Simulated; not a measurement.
# Tl2Tb2, PBEsol: a self-consistent calculation at fixed positions

Program: an electronic-structure code (development build), plane waves with its own PAW datasets. The cell is disordered. It was generated, and needn't be a real material.

## Input

Lengths are in Å, energies in eV and positions fractional. Keys for the starting density, mixing and convergence are left out.

```yaml
crystal:
  lattice:
    - [5.508629, 0.362243, -0.907287]
    - [0.020941, 4.287816, 0.182579]
    - [-0.441844, -0.302811, 5.088854]
  atoms:
    - { symbol: Tl, position: [0.546898, 0.763893, 0.69413] }
    - { symbol: Tl, position: [0.572222, 0.406572, 0.213967] }
    - { symbol: Tb, position: [0.998008, 0.859388, 0.326895] }
    - { symbol: Tb, position: [0.045877, 0.354867, 0.839686] }
kpoints:
  mp_grid: { grid: [4, 4, 4], shift: [0.5, 0.0, 0.0] }
magnetization:
  spin_polarized: false
scf:
  occupations: { method: fermi_dirac, width: 0.0331 }
  lower_state_search: "off"
hamiltonian:
  pseudopotentials: { kind: paw }
  xc: pbesol
basis:
  ecutwfc: 420
```

## Result

- Free energy: -42255.2562 eV per cell, -10563.8141 eV per atom (its zero depends on the PAW datasets)
- Energy extrapolated to zero smearing: -42255.0883 eV per cell
- Valence electrons: 64
- k-points at the start of the run: 32
- Spin: not polarised

Electrons near each atom are the smooth valence density's integral over a sphere (radii in Å: Tl 1.40, Tb 1.40). The spheres may overlap, only waves up to 11 Å⁻¹ are summed, and the values aren't ionic charges.

| Atom | Electrons |
|---|---|
| Tl 1 | 11.36 |
| Tl 2 | 11.39 |
| Tb 3 | 16.91 |
| Tb 4 | 16.89 |

Long-wave Fourier components of the smooth valence density, as its integral over the cell times exp(-iG·r), in electrons:

| h k l | d, Å | Re | Im |
|---|---|---|---|
| 1 0 0 | 5.407 | 11.6 | 3.33 |
| 0 0 1 | 4.954 | -0.15 | -0.97 |
| 0 1 0 | 4.283 | -6.64 | 3.89 |
| 1 0 -1 | 4.214 | -3.19 | -0.99 |
| 1 1 0 | 3.460 | 2.47 | -3.75 |
| 1 0 1 | 3.269 | 5.80 | -3.05 |
| 1 -1 0 | 3.263 | 8.77 | 2.91 |
| 0 1 -1 | 3.243 | -14.8 | -6.55 |
| 0 1 1 | 3.238 | -3.75 | -19.6 |
| 1 1 -1 | 3.079 | -27.3 | 18.5 |
| 1 -1 -1 | 2.934 | 23.2 | 18.2 |
| 2 0 0 | 2.704 | 28.4 | -13.5 |
| 2 0 -1 | 2.670 | -4.73 | -2.32 |
| 1 1 1 | 2.644 | 12.8 | -25.8 |

This state isn't known to be the ground state.
